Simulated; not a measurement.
# EuF3Rb, PBE +U with spin-orbit coupling: a self-consistent calculation at fixed positions

Program: an electronic-structure code (development build), plane waves with its own PAW datasets. The cell is a known structure type with other elements put in, at an estimated volume. It was generated, and needn't be a real material.

## Input

Lengths are in Å, energies in eV and positions fractional. Keys for the starting density, mixing and convergence are left out.

```yaml
crystal:
  lattice:
    - [5.02104223, 0.0, 0.0]
    - [0.0, 5.02104223, 0.0]
    - [0.0, 0.0, 5.02104223]
  atoms:
    - { symbol: Eu, position: [0.0, 0.0, 0.0] }
    - { symbol: F, position: [0.5, 0.0, 0.0] }
    - { symbol: F, position: [0.0, 0.5, 0.0] }
    - { symbol: F, position: [0.0, 0.0, 0.5] }
    - { symbol: Rb, position: [0.5, 0.5, 0.5] }
kpoints:
  mp_grid: { grid: [4, 4, 4], shift: [0.0, 0.0, 0.0] }
magnetization:
  noncollinear: true
  spin_orbit: true
scf:
  occupations: { method: fermi_dirac, width: 0.0817 }
hamiltonian:
  pseudopotentials: { kind: paw_fr }
  xc: pbe
  hubbard:
    projectors: all-electron-ortho-atomic
    sites: [{ species: Eu, l: f, u: 5.64, j: 0.62 }]
basis:
  ecutwfc: 420
```

## Result

- Free energy: -14471.5599 eV per cell, -2894.3120 eV per atom (its zero depends on the PAW datasets)
- Energy extrapolated to zero smearing: -14471.5026 eV per cell
- Valence electrons: 47
- k-points at the start of the run: 36 (the crystal's symmetry wasn't imposed)
- Spin: spinor wavefunctions, with every site's spin moment under 0.01 μB

Electrons near each atom are the smooth valence density's integral over a sphere (radii in Å: Eu 1.40, F 0.96, Rb 1.40). The spheres may overlap, only waves up to 11 Å⁻¹ are summed, and the values aren't ionic charges.

| Atom | Electrons |
|---|---|
| Eu 1 | 14.54 |
| F 2 | 6.66 |
| F 3 | 6.66 |
| F 4 | 6.66 |
| Rb 5 | 7.42 |

Eigenvalues of the Hubbard occupation matrices (spin and orbital together):

- Eu 1 4f: 0.00 0.00 0.00 0.00 0.00 0.00 0.27 0.27 1.00 1.00 1.00 1.00 1.00 1.00

Long-wave Fourier components of the smooth valence density, as its integral over the cell times exp(-iG·r), in electrons:

| h k l | d, Å | Re | Im |
|---|---|---|---|
| 0 0 1 | 5.021 | 13.3 | 0.00 |
| 0 1 0 | 5.021 | 13.3 | 0.00 |
| 1 0 0 | 5.021 | 13.3 | 0.00 |
| 0 1 1 | 3.550 | 9.95 | 0.00 |
| 0 1 -1 | 3.550 | 9.95 | 0.00 |
| 1 0 1 | 3.550 | 9.95 | 0.00 |
| 1 0 -1 | 3.550 | 9.95 | 0.00 |
| 1 1 0 | 3.550 | 9.95 | 0.00 |
| 1 -1 0 | 3.550 | 9.95 | 0.00 |
| 1 1 1 | 2.899 | -10.9 | 0.00 |
| 1 1 -1 | 2.899 | -10.9 | 0.00 |
| 1 -1 1 | 2.899 | -10.9 | 0.00 |
| 1 -1 -1 | 2.899 | -10.9 | 0.00 |
| 0 0 2 | 2.510 | 26.2 | 0.00 |

A later search on this cell and these settings reached a state 978 meV per atom lower, so the state above isn't the ground state.
